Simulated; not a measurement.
# Bi4Pd2O8, r2SCAN: a self-consistent calculation at fixed positions

Program: an electronic-structure code (development build), plane waves with its own PAW datasets. The cell is strained, with displaced atoms. It was generated, and needn't be a real material.

## Input

Lengths are in Å, energies in eV and positions fractional. Keys for the starting density, mixing and convergence are left out.

```yaml
crystal:
  lattice:
    - [0.026691, -0.006118, 5.805353]
    - [4.319707, -4.329001, 2.926616]
    - [4.233459, 4.269445, -2.887666]
  atoms:
    - { symbol: Bi, position: [0.356916, 0.843405, 0.523048] }
    - { symbol: Bi, position: [0.128511, 0.52404, 0.82591] }
    - { symbol: Bi, position: [0.679465, 0.084095, 0.485635] }
    - { symbol: Bi, position: [0.841936, 0.504678, 0.133116] }
    - { symbol: Pd, position: [0.174049, 0.012932, 0.026025] }
    - { symbol: Pd, position: [0.687778, 0.039546, 0.035324] }
    - { symbol: O, position: [0.197467, 0.132884, 0.332866] }
    - { symbol: O, position: [0.324602, 0.685396, 0.087842] }
    - { symbol: O, position: [0.079391, 0.912079, 0.752174] }
    - { symbol: O, position: [0.932653, 0.317156, 0.89216] }
    - { symbol: O, position: [0.74591, 0.704591, 0.853071] }
    - { symbol: O, position: [0.85884, 0.914831, 0.325603] }
    - { symbol: O, position: [0.515395, 0.305342, 0.068645] }
    - { symbol: O, position: [0.390494, 0.108954, 0.683098] }
kpoints:
  mp_grid: { grid: [4, 3, 3], shift: [0.0, 0.0, 0.5] }
magnetization:
  spin_polarized: false
scf:
  occupations: { method: fermi_dirac }
  lower_state_search: "off"
hamiltonian:
  pseudopotentials: { kind: paw }
  xc: r2scan
basis:
  ecutwfc: 500
```

## Result

- Free energy: -68148.3707 eV per cell, -4867.7408 eV per atom (its zero depends on the PAW datasets)
- Energy extrapolated to zero smearing: -68148.3325 eV per cell
- Valence electrons: 144
- k-points at the start of the run: 19
- Spin: not polarised

Electrons near each atom are the smooth valence density's integral over a sphere (radii in Å: Bi 1.40, Pd 1.40, O 0.95). The spheres may overlap, only waves up to 11 Å⁻¹ are summed, and the values aren't ionic charges.

| Atom | Electrons |
|---|---|
| Bi 1 | 12.97 |
| Bi 2 | 12.96 |
| Bi 3 | 13.47 |
| Bi 4 | 12.81 |
| Pd 5 | 18.09 |
| Pd 6 | 18.24 |
| O 7 | 5.71 |
| O 8 | 5.69 |
| O 9 | 5.82 |
| O 10 | 5.77 |
| O 11 | 5.75 |
| O 12 | 6.02 |
| O 13 | 5.90 |
| O 14 | 5.72 |

Long-wave Fourier components of the smooth valence density, as its integral over the cell times exp(-iG·r), in electrons:

| h k l | d, Å | Re | Im |
|---|---|---|---|
| 0 1 0 | 6.104 | 34.2 | -0.79 |
| 0 0 1 | 6.020 | 30.7 | 0.04 |
| 1 1 0 | 4.824 | -3.99 | -0.18 |
| 1 1 -1 | 4.815 | 3.39 | 4.16 |
| 1 0 0 | 4.806 | 5.83 | -0.59 |
| 1 0 -1 | 4.783 | 2.49 | 0.12 |
| 0 1 -1 | 4.296 | -5.13 | 0.49 |
| 0 1 1 | 4.276 | -15.2 | -12.2 |
| 1 2 -1 | 3.223 | -12.3 | -10.4 |
| 1 2 0 | 3.222 | 20.8 | 12.5 |
| 1 -1 0 | 3.206 | -17.8 | -5.17 |
| 1 -1 -1 | 3.195 | 5.29 | 0.73 |
| 1 1 1 | 3.194 | -2.38 | -8.34 |
| 1 0 1 | 3.193 | 22.3 | 8.16 |

This state isn't known to be the ground state.
